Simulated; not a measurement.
# OI, PBE: a self-consistent calculation at fixed positions

Program: an electronic-structure code (development build), plane waves with its own PAW datasets. The cell is a known structure type with other elements put in, at an estimated volume. It was generated, and needn't be a real material.

## Input

Lengths are in Å, energies in eV and positions fractional. Keys for the starting density, mixing and convergence are left out.

```yaml
crystal:
  lattice:
    - [3.870092, 0.0, 0.0]
    - [0.0, 3.870092, 0.0]
    - [0.0, 0.0, 3.870092]
  atoms:
    - { symbol: O, position: [0.0, 0.0, 0.0] }
    - { symbol: I, position: [0.5, 0.5, 0.5] }
kpoints:
  mp_grid: { grid: [5, 5, 5], shift: [0.0, 0.0, 0.0] }
magnetization:
  spin_polarized: false
scf:
  occupations: { method: fermi_dirac }
  lower_state_search: "off"
hamiltonian:
  pseudopotentials: { kind: paw }
  xc: pbe
basis:
  ecutwfc: 420
```

## Result

- Free energy: -8074.4245 eV per cell, -4037.2123 eV per atom (its zero depends on the PAW datasets)
- Energy extrapolated to zero smearing: -8074.3310 eV per cell
- Valence electrons: 23
- k-points at the start of the run: 10
- Spin: not polarised

Electrons near each atom are the smooth valence density's integral over a sphere (radii in Å: O 0.95, I 1.40). The spheres may overlap, only waves up to 11 Å⁻¹ are summed, and the values aren't ionic charges.

| Atom | Electrons |
|---|---|
| O 1 | 5.15 |
| I 2 | 14.68 |

Long-wave Fourier components of the smooth valence density, as its integral over the cell times exp(-iG·r), in electrons:

| h k l | d, Å | Re | Im |
|---|---|---|---|
| 0 0 1 | 3.870 | -6.98 | 0.00 |
| 0 1 0 | 3.870 | -6.98 | 0.00 |
| 1 0 0 | 3.870 | -6.98 | 0.00 |
| 0 1 1 | 2.737 | 13.2 | 0.00 |
| 0 1 -1 | 2.737 | 13.2 | 0.00 |
| 1 0 1 | 2.737 | 13.2 | 0.00 |
| 1 0 -1 | 2.737 | 13.2 | 0.00 |
| 1 1 0 | 2.737 | 13.2 | 0.00 |
| 1 -1 0 | 2.737 | 13.2 | 0.00 |
| 1 1 1 | 2.234 | -4.20 | 0.00 |
| 1 1 -1 | 2.234 | -4.20 | 0.00 |
| 1 -1 1 | 2.234 | -4.20 | 0.00 |
| 1 -1 -1 | 2.234 | -4.20 | 0.00 |
| 0 0 2 | 1.935 | 8.95 | 0.00 |

This state isn't known to be the ground state.
